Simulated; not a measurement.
# NiH2, r2SCAN: a self-consistent calculation at fixed positions

Program: an electronic-structure code (development build), plane waves with its own PAW datasets. The system is an isolated atom, molecule or cluster in a periodic box.

## Input

Lengths are in Å, energies in eV and positions fractional. Keys for the starting density, mixing and convergence are left out.

```yaml
crystal:
  lattice:
    - [10.212489, 0.0, 0.0]
    - [0.0, 11.751922, 0.0]
    - [0.0, 0.0, 11.100226]
  atoms:
    - { symbol: Ni, position: [0.4765844, 0.464350805, 0.55598073], spin: 2 }
    - { symbol: H, position: [0.501287517, 0.585845352, 0.561530279] }
    - { symbol: H, position: [0.5234156, 0.414154648, 0.438469721] }
kpoints:
  mp_grid: { grid: [1, 1, 1], shift: [0.0, 0.0, 0.0] }
magnetization:
  spin_polarized: true
scf:
  occupations: { method: fermi_dirac, width: 0.0487 }
hamiltonian:
  pseudopotentials: { kind: paw }
  xc: r2scan
basis:
  ecutwfc: 500
```

## Result

- Free energy: -5873.0423 eV per cell, -1957.6808 eV per atom (its zero depends on the PAW datasets)
- Energy extrapolated to zero smearing: -5873.0423 eV per cell
- Valence electrons: 20
- k-points at the start of the run: 1
- Spin: collinear
- Total spin moment of the cell: about 2.0 μB

Electrons near each atom are the smooth valence density's integral over a sphere (radii in Å: Ni 1.38, H 0.66). The spheres may overlap, only waves up to 11 Å⁻¹ are summed, and the values aren't ionic charges. The spin moments are the program's own, from other spheres that don't overlap.

| Atom | Electrons | Spin moment, μB |
|---|---|---|
| Ni 1 | 17.35 | 1.11 |
| H 2 | 0.70 | 0.04 |
| H 3 | 0.67 | 0.05 |

Long-wave Fourier components of the smooth valence density, as its integral over the cell times exp(-iG·r), in electrons:

| h k l | d, Å | Re | Im |
|---|---|---|---|
| 0 1 0 | 11.752 | -18.8 | -3.79 |
| 0 0 1 | 11.100 | -18.3 | 5.87 |
| 1 0 0 | 10.213 | -19.2 | -2.31 |
| 0 1 1 | 8.070 | 18.0 | -2.12 |
| 0 1 -1 | 8.070 | 16.4 | 9.12 |
| 1 1 0 | 7.708 | 17.6 | 5.88 |
| 1 -1 0 | 7.708 | 18.5 | -1.43 |
| 1 0 1 | 7.516 | 18.5 | -3.56 |
| 1 0 -1 | 7.516 | 16.7 | 7.79 |
| 1 1 1 | 6.332 | -17.8 | -0.19 |
| 1 1 -1 | 6.332 | -14.5 | -10.7 |
| 1 -1 1 | 6.332 | -17.1 | 6.98 |
| 1 -1 -1 | 6.332 | -16.9 | -4.30 |
| 0 2 0 | 5.876 | 15.6 | 6.94 |

This state isn't known to be the ground state.
